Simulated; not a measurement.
# Y2Mn2O6, a composed functional: a self-consistent calculation at fixed positions

Program: an electronic-structure code (development build), plane waves with its own PAW datasets. The cell is strained, with displaced atoms. It was generated, and needn't be a real material.

## Input

Lengths are in Å, energies in eV and positions fractional. Keys for the starting density, mixing and convergence are left out.

```yaml
crystal:
  lattice:
    - [1.852013, 3.220559, -0.013723]
    - [-3.693131, -0.006296, 0.002699]
    - [-0.008442, -0.044685, 11.750613]
  atoms:
    - { symbol: "Y", position: [0.012047, 0.983772, 0.999185] }
    - { symbol: "Y", position: [0.994484, 0.99982, 0.492001] }
    - { symbol: Mn, position: [0.719727, 0.350657, 0.269113] }
    - { symbol: Mn, position: [0.390033, 0.657525, 0.753549] }
    - { symbol: O, position: [0.002443, 0.019028, 0.266976] }
    - { symbol: O, position: [0.947521, 0.96197, 0.751258] }
    - { symbol: O, position: [0.6403, 0.337896, 0.088902] }
    - { symbol: O, position: [0.39086, 0.70496, 0.579469] }
    - { symbol: O, position: [0.6857, 0.345954, 0.420944] }
    - { symbol: O, position: [0.337493, 0.741115, 0.905005] }
kpoints:
  mp_grid: { grid: [6, 6, 2], shift: [0.0, 0.0, 0.0] }
magnetization:
  spin_polarized: false
scf:
  occupations: { method: gaussian, width: 0.028 }
  lower_state_search: "off"
hamiltonian:
  pseudopotentials: { kind: paw }
  xc: { exchange: r2scan, correlation: pbe }
total_charge: 1
basis:
  ecutwfc: 500
```

## Result

- Free energy: -18952.0752 eV per cell, -1895.2075 eV per atom (its zero depends on the PAW datasets)
- Energy extrapolated to zero smearing: -18952.0737 eV per cell
- Valence electrons: 87
- k-points at the start of the run: 40
- Spin: not polarised

Electrons near each atom are the smooth valence density's integral over a sphere (radii in Å: Y 1.40, Mn 1.40, O 0.95). The spheres may overlap, only waves up to 11 Å⁻¹ are summed, and the values aren't ionic charges.

| Atom | Electrons |
|---|---|
| Y 1 | 8.76 |
| Y 2 | 8.82 |
| Mn 3 | 14.60 |
| Mn 4 | 14.80 |
| O 5 | 5.57 |
| O 6 | 5.59 |
| O 7 | 5.66 |
| O 8 | 5.68 |
| O 9 | 5.80 |
| O 10 | 5.73 |

Long-wave Fourier components of the smooth valence density, as its integral over the cell times exp(-iG·r), in electrons:

| h k l | d, Å | Re | Im |
|---|---|---|---|
| 0 0 1 | 11.750 | -2.46 | -0.14 |
| 0 0 2 | 5.875 | -9.27 | 5.95 |
| 0 0 3 | 3.917 | 2.35 | -1.96 |
| 1 0 0 | 3.217 | -0.92 | 5.92 |
| 1 -1 0 | 3.208 | 2.25 | 1.41 |
| 0 1 0 | 3.198 | 1.59 | 2.75 |
| 1 0 -1 | 3.109 | -23.0 | 3.88 |
| 1 -1 -1 | 3.099 | 25.2 | -6.51 |
| 1 0 1 | 3.097 | 22.6 | -10.6 |
| 1 -1 1 | 3.091 | -25.9 | 2.69 |
| 0 1 -1 | 3.088 | 28.5 | -0.16 |
| 0 1 1 | 3.084 | -26.0 | 3.59 |
| 0 0 4 | 2.938 | 27.7 | -6.85 |
| 1 0 -2 | 2.831 | 7.26 | -6.51 |

This state isn't known to be the ground state.
